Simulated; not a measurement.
# Mg6Pt2, LDA: a self-consistent calculation at fixed positions

Program: an electronic-structure code (development build), plane waves with its own PAW datasets. The cell matches entry 1523605 of the Crystallography Open Database, at 0.981 times its volume per atom.

## Input

Lengths are in Å, energies in eV and positions fractional. Keys for the starting density, mixing and convergence are left out.

```yaml
crystal:
  lattice:
    - [4.547991, 0.0, 0.0]
    - [-2.273995, 3.938677, 0.0]
    - [0.0, 0.0, 8.269255]
  atoms:
    - { symbol: Mg, position: [0.0, 0.0, 0.25] }
    - { symbol: Mg, position: [0.0, 0.0, 0.75] }
    - { symbol: Pt, position: [0.3333, 0.6667, 0.25] }
    - { symbol: Pt, position: [0.6666, 0.3333, 0.75] }
    - { symbol: Mg, position: [0.3333, 0.6667, 0.583] }
    - { symbol: Mg, position: [0.6666, 0.3333, 0.083] }
    - { symbol: Mg, position: [0.3333, 0.6667, 0.917] }
    - { symbol: Mg, position: [0.6667, 0.3334, 0.417] }
kpoints:
  mp_grid: { grid: [5, 5, 2], shift: [0.0, 0.0, 0.5] }
magnetization:
  spin_polarized: false
scf:
  occupations: { method: gaussian, width: 0.0437 }
  lower_state_search: "off"
hamiltonian:
  pseudopotentials: { kind: paw }
  xc: lda
basis:
  ecutwfc: 420
```

## Result

- Free energy: -35904.0748 eV per cell, -4488.0094 eV per atom (its zero depends on the PAW datasets)
- Energy extrapolated to zero smearing: -35904.0693 eV per cell
- Valence electrons: 96
- k-points at the start of the run: 25
- Spin: not polarised

Electrons near each atom are the smooth valence density's integral over a sphere (radii in Å: Mg 1.40, Pt 1.40). The spheres may overlap, only waves up to 11 Å⁻¹ are summed, and the values aren't ionic charges.

| Atom | Electrons |
|---|---|
| Mg 1 | 9.22 |
| Mg 2 | 9.22 |
| Pt 3 | 17.08 |
| Pt 4 | 17.08 |
| Mg 5 | 9.07 |
| Mg 6 | 9.07 |
| Mg 7 | 9.07 |
| Mg 8 | 9.07 |

Long-wave Fourier components of the smooth valence density, as the integral over the cell of the density times exp(-iG·r), in electrons:

| h k l | d, Å | Re | Im |
|---|---|---|---|
| 0 0 2 | 4.135 | -27.5 | 0.00 |
| 0 1 0 | 3.939 | -13.4 | 0.00 |
| 1 0 0 | 3.939 | -13.4 | -0.01 |
| 1 -1 0 | 3.939 | -13.4 | -0.01 |
| 0 1 1 | 3.556 | 8.53 | 0.00 |
| 0 1 -1 | 3.556 | -8.52 | 0.00 |
| 1 0 1 | 3.556 | -8.52 | -0.01 |
| 1 0 -1 | 3.556 | 8.52 | 0.00 |
| 1 -1 1 | 3.556 | 8.52 | 0.00 |
| 1 -1 -1 | 3.556 | -8.52 | 0.00 |
| 0 1 2 | 2.852 | -10.6 | 0.00 |
| 0 1 -2 | 2.852 | -10.6 | 0.00 |
| 1 0 2 | 2.852 | -10.6 | 0.01 |
| 1 0 -2 | 2.852 | -10.6 | 0.00 |

This state isn't known to be the ground state.
